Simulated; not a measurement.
# Lu3Al24Fe12, PBE: a self-consistent calculation at fixed positions

Program: an electronic-structure code (development build), plane waves with its own PAW datasets. The cell is a slab in vacuum. It was generated, and needn't be a real material.

## Input

Lengths are in Å, energies in eV and positions fractional. Keys for the starting density, mixing and convergence are left out.

```yaml
crystal:
  lattice:
    - [5.105232, 0.0, 0.0]
    - [-2.624319, -6.217345, 0.0]
    - [0.0, 0.0, 35.13396453]
  atoms:
    - { symbol: Lu, position: [0.856713, 0.996592, 0.28132335] }
    - { symbol: Lu, position: [0.361807, 0.995998, 0.46034529] }
    - { symbol: Lu, position: [0.86526, 0.999771, 0.64133944] }
    - { symbol: Al, position: [0.267278, 0.788379, 0.24316356] }
    - { symbol: Al, position: [0.748401, 0.779872, 0.42109797] }
    - { symbol: Al, position: [0.255016, 0.781597, 0.60202905] }
    - { symbol: Al, position: [0.255444, 0.78692, 0.31945842] }
    - { symbol: Al, position: [0.749029, 0.786806, 0.49973664] }
    - { symbol: Al, position: [0.26639, 0.791112, 0.67978304] }
    - { symbol: Al, position: [0.459881, 0.214044, 0.32102153] }
    - { symbol: Al, position: [0.980909, 0.21858, 0.50030001] }
    - { symbol: Al, position: [0.470366, 0.221493, 0.67916257] }
    - { symbol: Al, position: [0.465332, 0.21755, 0.24193114] }
    - { symbol: Al, position: [0.969411, 0.218195, 0.42221362] }
    - { symbol: Al, position: [0.476517, 0.222608, 0.60025287] }
    - { symbol: Al, position: [0.0352, 0.340693, 0.34294851] }
    - { symbol: Al, position: [0.542028, 0.338059, 0.52073207] }
    - { symbol: Al, position: [0.052021, 0.343509, 0.70055431] }
    - { symbol: Al, position: [0.529414, 0.344728, 0.40038209] }
    - { symbol: Al, position: [0.03334, 0.335063, 0.57933415] }
    - { symbol: Al, position: [0.546895, 0.348699, 0.75650405] }
    - { symbol: Al, position: [0.198756, 0.664658, 0.3998997] }
    - { symbol: Al, position: [0.693545, 0.668673, 0.5793708] }
    - { symbol: Al, position: [0.200887, 0.660137, 0.75806886] }
    - { symbol: Al, position: [0.684606, 0.660945, 0.34150302] }
    - { symbol: Al, position: [0.197072, 0.671534, 0.52238723] }
    - { symbol: Al, position: [0.701158, 0.666159, 0.70063187] }
    - { symbol: Fe, position: [0.359677, 0.502892, 0.28321629] }
    - { symbol: Fe, position: [0.854286, 0.504949, 0.46095723] }
    - { symbol: Fe, position: [0.352741, 0.501299, 0.64084255] }
    - { symbol: Fe, position: [0.617963, 0.000158, 0.37197767] }
    - { symbol: Fe, position: [0.119272, 0.99946, 0.54981492] }
    - { symbol: Fe, position: [0.624026, 6.4e-05, 0.72801013] }
    - { symbol: Fe, position: [0.853126, 0.496382, 0.28231968] }
    - { symbol: Fe, position: [0.353699, 0.493932, 0.46027796] }
    - { symbol: Fe, position: [0.866386, 0.498843, 0.64053743] }
    - { symbol: Fe, position: [0.103662, 0.998246, 0.37196062] }
    - { symbol: Fe, position: [0.605869, 0.999781, 0.54905041] }
    - { symbol: Fe, position: [0.110247, 0.999742, 0.72829821] }
kpoints:
  mp_grid: { grid: [4, 3, 1], shift: [0.5, 0.0, 0.0] }
magnetization:
  spin_polarized: false
scf:
  occupations: { method: fermi_dirac }
  lower_state_search: "off"
hamiltonian:
  pseudopotentials: { kind: paw }
  xc: pbe
efield:
  axis: 3
  dipole_correction: true
basis:
  ecutwfc: 420
```

## Result

- Free energy: -110867.9367 eV per cell, -2842.7676 eV per atom (its zero depends on the PAW datasets)
- Energy extrapolated to zero smearing: -110867.1791 eV per cell
- Valence electrons: 339
- k-points at the start of the run: 6
- Spin: not polarised

Electrons near each atom are the smooth valence density's integral over a sphere (radii in Å: Lu 1.40, Al 1.40, Fe 1.40). The spheres may overlap, only waves up to 11 Å⁻¹ are summed, and the values aren't ionic charges.

| Atom | Electrons |
|---|---|
| Lu 1 | 22.80 |
| Lu 2 | 22.88 |
| Lu 3 | 22.88 |
| Al 4 | 1.97 |
| Al 5 | 2.38 |
| Al 6 | 2.34 |
| Al 7 | 2.35 |
| Al 8 | 2.35 |
| Al 9 | 2.39 |
| Al 10 | 2.34 |
| Al 11 | 2.35 |
| Al 12 | 2.37 |
| Al 13 | 1.94 |
| Al 14 | 2.36 |
| Al 15 | 2.32 |
| Al 16 | 2.17 |
| Al 17 | 2.18 |
| Al 18 | 2.18 |
| Al 19 | 2.17 |
| Al 20 | 2.16 |
| Al 21 | 1.81 |
| Al 22 | 2.19 |
| Al 23 | 2.14 |
| Al 24 | 1.80 |
| Al 25 | 2.20 |
| Al 26 | 2.19 |
| Al 27 | 2.18 |
| Fe 28 | 15.72 |
| Fe 29 | 15.84 |
| Fe 30 | 15.88 |
| Fe 31 | 15.87 |
| Fe 32 | 15.88 |
| Fe 33 | 15.65 |
| Fe 34 | 15.67 |
| Fe 35 | 15.88 |
| Fe 36 | 15.85 |
| Fe 37 | 15.87 |
| Fe 38 | 15.90 |
| Fe 39 | 15.65 |

Long-wave Fourier components of the smooth valence density, as its integral over the cell times exp(-iG·r), in electrons:

| h k l | d, Å | Re | Im |
|---|---|---|---|
| 0 0 1 | 35.134 | -201 | -5.70 |
| 0 0 2 | 17.567 | -24.0 | -1.30 |
| 0 0 3 | 11.711 | 67.9 | 7.50 |
| 0 0 4 | 8.784 | 25.8 | 10.8 |
| 0 0 5 | 7.027 | -50.4 | -46.0 |
| 0 1 0 | 6.217 | 59.6 | 1.39 |
| 0 1 1 | 6.122 | -34.6 | 16.0 |
| 0 1 -1 | 6.122 | -35.6 | -17.6 |
| 0 1 2 | 5.861 | -4.05 | 3.81 |
| 0 1 -2 | 5.861 | -3.08 | -4.03 |
| 0 0 6 | 5.856 | -12.6 | 55.7 |
| 0 1 3 | 5.492 | 9.37 | -23.0 |
| 0 1 -3 | 5.492 | 9.30 | 23.2 |
| 0 1 4 | 5.075 | 3.47 | -14.6 |

This state isn't known to be the ground state.
